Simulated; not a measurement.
# V2Ca6N6, r2SCAN: a self-consistent calculation at fixed positions

Program: an electronic-structure code (development build), plane waves with its own PAW datasets. The cell is strained, with displaced atoms. It was generated, and needn't be a real material.

## Input

Lengths are in Å, energies in eV and positions fractional. Keys for the starting density, mixing and convergence are left out.

```yaml
crystal:
  lattice:
    - [6.640374, 0.097196, -0.007049]
    - [0.073277, 5.14033, -0.043142]
    - [1.274345, -0.037422, 6.944493]
  atoms:
    - { symbol: V, position: [0.802885, 0.242994, 0.305705] }
    - { symbol: V, position: [0.18613, 0.734325, 0.674647] }
    - { symbol: Ca, position: [0.383023, 0.238963, 0.892341] }
    - { symbol: Ca, position: [0.622024, 0.74498, 0.100018] }
    - { symbol: Ca, position: [0.89484, 0.228126, 0.842015] }
    - { symbol: Ca, position: [0.12303, 0.748506, 0.16142] }
    - { symbol: Ca, position: [0.332882, 0.243331, 0.410679] }
    - { symbol: Ca, position: [0.659207, 0.778781, 0.600118] }
    - { symbol: "N", position: [0.635698, 0.249859, 0.128502] }
    - { symbol: "N", position: [0.393181, 0.761276, 0.877689] }
    - { symbol: "N", position: [0.323327, 0.764117, 0.414239] }
    - { symbol: "N", position: [0.67358, 0.228824, 0.553651] }
    - { symbol: "N", position: [0.915936, 0.772227, 0.807386] }
    - { symbol: "N", position: [0.066044, 0.238694, 0.170473] }
kpoints:
  mp_grid: { grid: [3, 4, 3], shift: [0.5, 0.5, 0.0] }
magnetization:
  spin_polarized: false
scf:
  occupations: { method: cold, width: 0.032 }
  lower_state_search: "off"
hamiltonian:
  pseudopotentials: { kind: paw }
  xc: r2scan
basis:
  ecutwfc: 500
```

## Result

- Free energy: -19088.8817 eV per cell, -1363.4915 eV per atom (its zero depends on the PAW datasets)
- Energy extrapolated to zero smearing: -19088.8817 eV per cell
- Valence electrons: 116
- k-points at the start of the run: 18
- Spin: not polarised

Electrons near each atom are the smooth valence density's integral over a sphere (radii in Å: V 1.40, Ca 1.40, N 1.02). The spheres may overlap, only waves up to 11 Å⁻¹ are summed, and the values aren't ionic charges.

| Atom | Electrons |
|---|---|
| V 1 | 13.35 |
| V 2 | 12.61 |
| Ca 3 | 8.49 |
| Ca 4 | 8.53 |
| Ca 5 | 8.53 |
| Ca 6 | 8.53 |
| Ca 7 | 8.49 |
| Ca 8 | 8.58 |
| N 9 | 4.90 |
| N 10 | 4.78 |
| N 11 | 4.80 |
| N 12 | 4.85 |
| N 13 | 4.82 |
| N 14 | 4.83 |

Long-wave Fourier components of the smooth valence density, as its integral over the cell times exp(-iG·r), in electrons:

| h k l | d, Å | Re | Im |
|---|---|---|---|
| 0 0 1 | 6.945 | 1.42 | -0.65 |
| 1 0 0 | 6.530 | -2.87 | 0.68 |
| 1 0 1 | 5.252 | 9.55 | 1.53 |
| 0 1 0 | 5.138 | 4.78 | -0.07 |
| 1 0 -1 | 4.381 | -2.74 | 1.16 |
| 0 1 -1 | 4.163 | 15.4 | -1.79 |
| 1 1 0 | 4.101 | 15.4 | 1.76 |
| 0 1 1 | 4.099 | -16.4 | 0.36 |
| 1 -1 0 | 3.978 | -16.0 | 3.09 |
| 1 1 1 | 3.696 | -8.54 | -7.00 |
| 1 -1 1 | 3.650 | 7.39 | 3.40 |
| 0 0 2 | 3.473 | -9.88 | -1.31 |
| 1 1 -1 | 3.386 | 2.81 | -0.14 |
| 1 0 2 | 3.324 | -13.2 | -3.34 |

This state isn't known to be the ground state.
